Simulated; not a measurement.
# S8SnMo6Se, PBE: a self-consistent calculation at fixed positions

Program: an electronic-structure code (development build), plane waves with its own PAW datasets. The cell is a crystal's, with a point defect. It was generated, and needn't be a real material.

## Input

Lengths are in Å, energies in eV and positions fractional. Keys for the starting density, mixing and convergence are left out.

```yaml
crystal:
  lattice:
    - [6.785287, -0.022059, 0.012882]
    - [0.013474, 6.826045, 0.056427]
    - [0.0483, 0.091802, 6.743811]
  atoms:
    - { symbol: S, position: [0.384281, 0.121442, 0.740117] }
    - { symbol: S, position: [0.733828, 0.369058, 0.134941] }
    - { symbol: S, position: [0.12959, 0.749178, 0.378202] }
    - { symbol: S, position: [0.618517, 0.87767, 0.258227] }
    - { symbol: S, position: [0.27076, 0.619767, 0.877695] }
    - { symbol: S, position: [0.892001, 0.263796, 0.608624] }
    - { symbol: S, position: [0.248405, 0.239936, 0.243261] }
    - { symbol: S, position: [0.756429, 0.766541, 0.756339] }
    - { symbol: Sn, position: [0.004234, 0.991235, 0.983235] }
    - { symbol: Mo, position: [0.231601, 0.418771, 0.563086] }
    - { symbol: Mo, position: [0.553189, 0.212037, 0.415963] }
    - { symbol: Mo, position: [0.415182, 0.557292, 0.222835] }
    - { symbol: Mo, position: [0.787842, 0.579335, 0.439801] }
    - { symbol: Mo, position: [0.437415, 0.767568, 0.583136] }
    - { symbol: Mo, position: [0.572131, 0.433456, 0.772338] }
    - { symbol: Se, position: [0.069364, 0.750025, 0.664873] }
kpoints:
  mp_grid: { grid: [3, 3, 3], shift: [0.0, 0.5, 0.5] }
magnetization:
  spin_polarized: false
scf:
  occupations: { method: fermi_dirac }
  lower_state_search: "off"
hamiltonian:
  pseudopotentials: { kind: paw }
  xc: pbe
basis:
  ecutwfc: 420
```

## Result

- Free energy: -48448.1355 eV per cell, -3028.0085 eV per atom (its zero depends on the PAW datasets)
- Energy extrapolated to zero smearing: -48448.0303 eV per cell
- Valence electrons: 162
- k-points at the start of the run: 14
- Spin: not polarised

Electrons near each atom are the smooth valence density's integral over a sphere (radii in Å: S 1.32, Sn 1.40, Mo 1.40, Se 1.40). The spheres may overlap, only waves up to 11 Å⁻¹ are summed, and the values aren't ionic charges.

| Atom | Electrons |
|---|---|
| S 1 | 5.40 |
| S 2 | 5.36 |
| S 3 | 5.85 |
| S 4 | 5.35 |
| S 5 | 5.70 |
| S 6 | 5.35 |
| S 7 | 5.45 |
| S 8 | 5.60 |
| Sn 9 | 11.98 |
| Mo 10 | 12.83 |
| Mo 11 | 12.70 |
| Mo 12 | 12.68 |
| Mo 13 | 12.67 |
| Mo 14 | 12.88 |
| Mo 15 | 12.64 |
| Se 16 | 16.09 |

Long-wave Fourier components of the smooth valence density, as its integral over the cell times exp(-iG·r), in electrons:

| h k l | d, Å | Re | Im |
|---|---|---|---|
| 0 1 0 | 6.825 | -27.2 | 14.3 |
| 1 0 0 | 6.785 | -15.9 | -8.64 |
| 0 0 1 | 6.743 | -36.1 | 13.4 |
| 0 1 1 | 4.850 | 6.31 | -5.59 |
| 1 -1 0 | 4.815 | 11.5 | -12.4 |
| 1 1 0 | 4.808 | 23.5 | 14.8 |
| 1 0 1 | 4.804 | 16.8 | 13.9 |
| 1 0 -1 | 4.761 | 4.50 | -7.99 |
| 0 1 -1 | 4.745 | 29.4 | -6.51 |
| 1 1 1 | 3.956 | 13.9 | 0.88 |
| 1 -1 -1 | 3.935 | 9.22 | 7.39 |
| 1 -1 1 | 3.902 | 26.4 | 3.29 |
| 1 1 -1 | 3.875 | 22.8 | -11.4 |
| 0 2 0 | 3.412 | -9.46 | 0.54 |

This state isn't known to be the ground state.
